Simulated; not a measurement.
# C2V6F2, a composed functional: a self-consistent calculation at fixed positions

Program: an electronic-structure code (development build), plane waves with its own PAW datasets. The cell is a known structure type with other elements put in, at an estimated volume. It was generated, and needn't be a real material.

## Input

Lengths are in Å, energies in eV and positions fractional. Keys for the starting density, mixing and convergence are left out.

```yaml
crystal:
  lattice:
    - [2.956455, 0.0, 0.0]
    - [1.478227, -4.791952, 0.0]
    - [0.0, 0.0, -7.276773]
  atoms:
    - { symbol: C, position: [0.5, 0.0, 0.0] }
    - { symbol: C, position: [0.5, 0.0, 0.5] }
    - { symbol: V, position: [0.1283, 0.7434, 0.948] }
    - { symbol: V, position: [0.8717, 0.2566, 0.448] }
    - { symbol: V, position: [0.8717, 0.2566, 0.052] }
    - { symbol: V, position: [0.1283, 0.7434, 0.552] }
    - { symbol: F, position: [0.756, 0.488, 0.75] }
    - { symbol: F, position: [0.244, 0.512, 0.25] }
    - { symbol: V, position: [0.452, 0.096, 0.75] }
    - { symbol: V, position: [0.548, 0.904, 0.25] }
kpoints:
  mp_grid: { grid: [6, 4, 3], shift: [0.0, 0.0, 0.0] }
magnetization:
  spin_polarized: false
scf:
  occupations: { method: fermi_dirac }
  lower_state_search: "off"
hamiltonian:
  pseudopotentials: { kind: paw }
  xc: { exchange: { rpw86: 0.16, pbe: 0.84 }, correlation: pbe }
basis:
  ecutwfc: 420
```

## Result

- Free energy: -19615.1764 eV per cell, -1961.5176 eV per atom (its zero depends on the PAW datasets)
- Energy extrapolated to zero smearing: -19615.0090 eV per cell
- Valence electrons: 100
- k-points at the start of the run: 28
- Spin: not polarised

Electrons near each atom are the smooth valence density's integral over a sphere (radii in Å: C 1.06, V 1.40, F 0.96). The spheres may overlap, only waves up to 11 Å⁻¹ are summed, and the values aren't ionic charges.

| Atom | Electrons |
|---|---|
| C 1 | 4.49 |
| C 2 | 4.49 |
| V 3 | 12.81 |
| V 4 | 12.81 |
| V 5 | 12.81 |
| V 6 | 12.81 |
| F 7 | 6.68 |
| F 8 | 6.68 |
| V 9 | 13.06 |
| V 10 | 13.06 |

Long-wave Fourier components of the smooth valence density, as its integral over the cell times exp(-iG·r), in electrons:

| h k l | d, Å | Re | Im |
|---|---|---|---|
| 0 1 0 | 4.792 | 10.3 | 0.00 |
| 0 1 1 | 4.002 | -0.69 | 0.00 |
| 0 1 -1 | 4.002 | 0.69 | 0.00 |
| 0 0 2 | 3.638 | 5.36 | 0.00 |
| 0 1 2 | 2.898 | 0.55 | 0.00 |
| 0 1 -2 | 2.898 | 0.55 | 0.00 |
| 1 0 0 | 2.825 | 2.73 | 0.00 |
| 1 1 0 | 2.825 | 2.73 | 0.00 |
| 1 0 1 | 2.634 | 1.46 | 0.00 |
| 1 0 -1 | 2.634 | -1.46 | 0.00 |
| 1 1 1 | 2.634 | -1.46 | 0.00 |
| 1 1 -1 | 2.634 | 1.46 | 0.00 |
| 0 2 0 | 2.396 | -9.65 | 0.00 |
| 0 2 1 | 2.276 | 11.4 | 0.00 |

This state isn't known to be the ground state.
